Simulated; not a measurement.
# Cs2SbZnCl6, PBE: a self-consistent calculation at fixed positions

Program: an electronic-structure code (development build), plane waves with its own PAW datasets. The cell is a known structure type with other elements put in, at an estimated volume. It was generated, and needn't be a real material.

## Input

Lengths are in Å, energies in eV and positions fractional. Keys for the starting density, mixing and convergence are left out.

```yaml
crystal:
  lattice:
    - [0.0, 5.380662, 5.380662]
    - [5.380662, 0.0, 5.380662]
    - [5.380662, 5.380662, 0.0]
  atoms:
    - { symbol: Cs, position: [0.25, 0.25, 0.25] }
    - { symbol: Cs, position: [0.75, 0.75, 0.75] }
    - { symbol: Sb, position: [0.0, 0.0, 0.0] }
    - { symbol: Zn, position: [0.5, 0.5, 0.5] }
    - { symbol: Cl, position: [0.75373, 0.24627, 0.24627] }
    - { symbol: Cl, position: [0.24627, 0.75373, 0.24627] }
    - { symbol: Cl, position: [0.24627, 0.75373, 0.75373] }
    - { symbol: Cl, position: [0.75373, 0.24627, 0.75373] }
    - { symbol: Cl, position: [0.24627, 0.24627, 0.75373] }
    - { symbol: Cl, position: [0.75373, 0.75373, 0.24627] }
kpoints:
  mp_grid: { grid: [3, 3, 3], shift: [0.0, 0.0, 0.0] }
magnetization:
  spin_polarized: false
scf:
  occupations: { method: fermi_dirac, width: 0.0312 }
  lower_state_search: "off"
hamiltonian:
  pseudopotentials: { kind: paw }
  xc: pbe
basis:
  ecutwfc: 420
```

## Result

- Free energy: -27634.9004 eV per cell, -2763.4900 eV per atom (its zero depends on the PAW datasets)
- Energy extrapolated to zero smearing: -27634.8908 eV per cell
- Valence electrons: 87
- k-points at the start of the run: 4
- Spin: not polarised

Electrons near each atom are the smooth valence density's integral over a sphere (radii in Å: Cs 1.40, Sb 1.40, Zn 1.40, Cl 1.28). The spheres may overlap, only waves up to 11 Å⁻¹ are summed, and the values aren't ionic charges.

| Atom | Electrons |
|---|---|
| Cs 1 | 6.69 |
| Cs 2 | 6.69 |
| Sb 3 | 12.84 |
| Zn 4 | 10.79 |
| Cl 5 | 6.19 |
| Cl 6 | 6.19 |
| Cl 7 | 6.19 |
| Cl 8 | 6.19 |
| Cl 9 | 6.19 |
| Cl 10 | 6.19 |

Long-wave Fourier components of the smooth valence density, as its integral over the cell times exp(-iG·r), in electrons:

| h k l | d, Å | Re | Im |
|---|---|---|---|
| 0 1 0 | 6.213 | 2.82 | 0.00 |
| 1 0 0 | 6.213 | 2.82 | 0.00 |
| 1 1 1 | 6.213 | 2.82 | 0.00 |
| 0 0 1 | 6.213 | 2.82 | 0.00 |
| 0 1 1 | 5.381 | 21.8 | 0.00 |
| 1 0 1 | 5.381 | 21.8 | 0.00 |
| 1 1 0 | 5.381 | 21.8 | 0.00 |
| 1 2 1 | 3.805 | 19.1 | 0.00 |
| 1 -1 0 | 3.805 | 19.1 | 0.00 |
| 2 1 1 | 3.805 | 19.1 | 0.00 |
| 0 1 -1 | 3.805 | 19.1 | 0.00 |
| 1 0 -1 | 3.805 | 19.1 | 0.00 |
| 1 1 2 | 3.805 | 19.1 | 0.00 |
| 0 2 1 | 3.245 | 0.40 | 0.00 |

This state isn't known to be the ground state.
